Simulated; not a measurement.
# F6Pb2TeFe, PBE: a self-consistent calculation at fixed positions

Program: an electronic-structure code (development build), plane waves with its own PAW datasets. The cell is a known structure type with other elements put in, at an estimated volume. It was generated, and needn't be a real material.

## Input

Lengths are in Å, energies in eV and positions fractional. Keys for the starting density, mixing and convergence are left out.

```yaml
crystal:
  lattice:
    - [0.0, 4.118765, 4.118765]
    - [4.118765, 0.0, 4.118765]
    - [4.118765, 4.118765, 0.0]
  atoms:
    - { symbol: F, position: [0.7392, 0.2608, 0.2608] }
    - { symbol: F, position: [0.2608, 0.7392, 0.2608] }
    - { symbol: F, position: [0.2608, 0.7392, 0.7392] }
    - { symbol: F, position: [0.7392, 0.2608, 0.7392] }
    - { symbol: F, position: [0.2608, 0.2608, 0.7392] }
    - { symbol: F, position: [0.7392, 0.7392, 0.2608] }
    - { symbol: Pb, position: [0.25, 0.25, 0.25] }
    - { symbol: Pb, position: [0.75, 0.75, 0.75] }
    - { symbol: Te, position: [0.5, 0.5, 0.5] }
    - { symbol: Fe, position: [0.0, 0.0, 0.0] }
kpoints:
  mp_grid: { grid: [4, 4, 4], shift: [0.0, 0.0, 0.0] }
magnetization:
  spin_polarized: false
scf:
  occupations: { method: fermi_dirac }
  lower_state_search: "off"
hamiltonian:
  pseudopotentials: { kind: paw }
  xc: pbe
basis:
  ecutwfc: 420
```

## Result

- Free energy: -40113.3190 eV per cell, -4011.3319 eV per atom (its zero depends on the PAW datasets)
- Energy extrapolated to zero smearing: -40113.1849 eV per cell
- Valence electrons: 102
- k-points at the start of the run: 8
- Spin: not polarised

Electrons near each atom are the smooth valence density's integral over a sphere (radii in Å: F 0.96, Pb 1.40, Te 1.40, Fe 1.40). The spheres may overlap, only waves up to 11 Å⁻¹ are summed, and the values aren't ionic charges.

| Atom | Electrons |
|---|---|
| F 1 | 6.76 |
| F 2 | 6.76 |
| F 3 | 6.76 |
| F 4 | 6.76 |
| F 5 | 6.76 |
| F 6 | 6.76 |
| Pb 7 | 11.89 |
| Pb 8 | 11.89 |
| Te 9 | 14.87 |
| Fe 10 | 15.42 |

Long-wave Fourier components of the smooth valence density, as its integral over the cell times exp(-iG·r), in electrons:

| h k l | d, Å | Re | Im |
|---|---|---|---|
| 0 0 1 | 4.756 | -1.07 | 0.00 |
| 0 1 0 | 4.756 | -1.07 | 0.00 |
| 1 0 0 | 4.756 | -1.07 | 0.00 |
| 1 1 1 | 4.756 | -1.07 | 0.00 |
| 0 1 1 | 4.119 | 17.6 | 0.00 |
| 1 0 1 | 4.119 | 17.6 | 0.00 |
| 1 1 0 | 4.119 | 17.6 | 0.00 |
| 0 1 -1 | 2.912 | 24.2 | 0.00 |
| 1 0 -1 | 2.912 | 24.2 | 0.00 |
| 1 1 2 | 2.912 | 24.2 | 0.00 |
| 1 2 1 | 2.912 | 24.2 | 0.00 |
| 1 -1 0 | 2.912 | 24.2 | 0.00 |
| 2 1 1 | 2.912 | 24.2 | 0.00 |
| 0 1 2 | 2.484 | 3.04 | 0.00 |

This state isn't known to be the ground state.
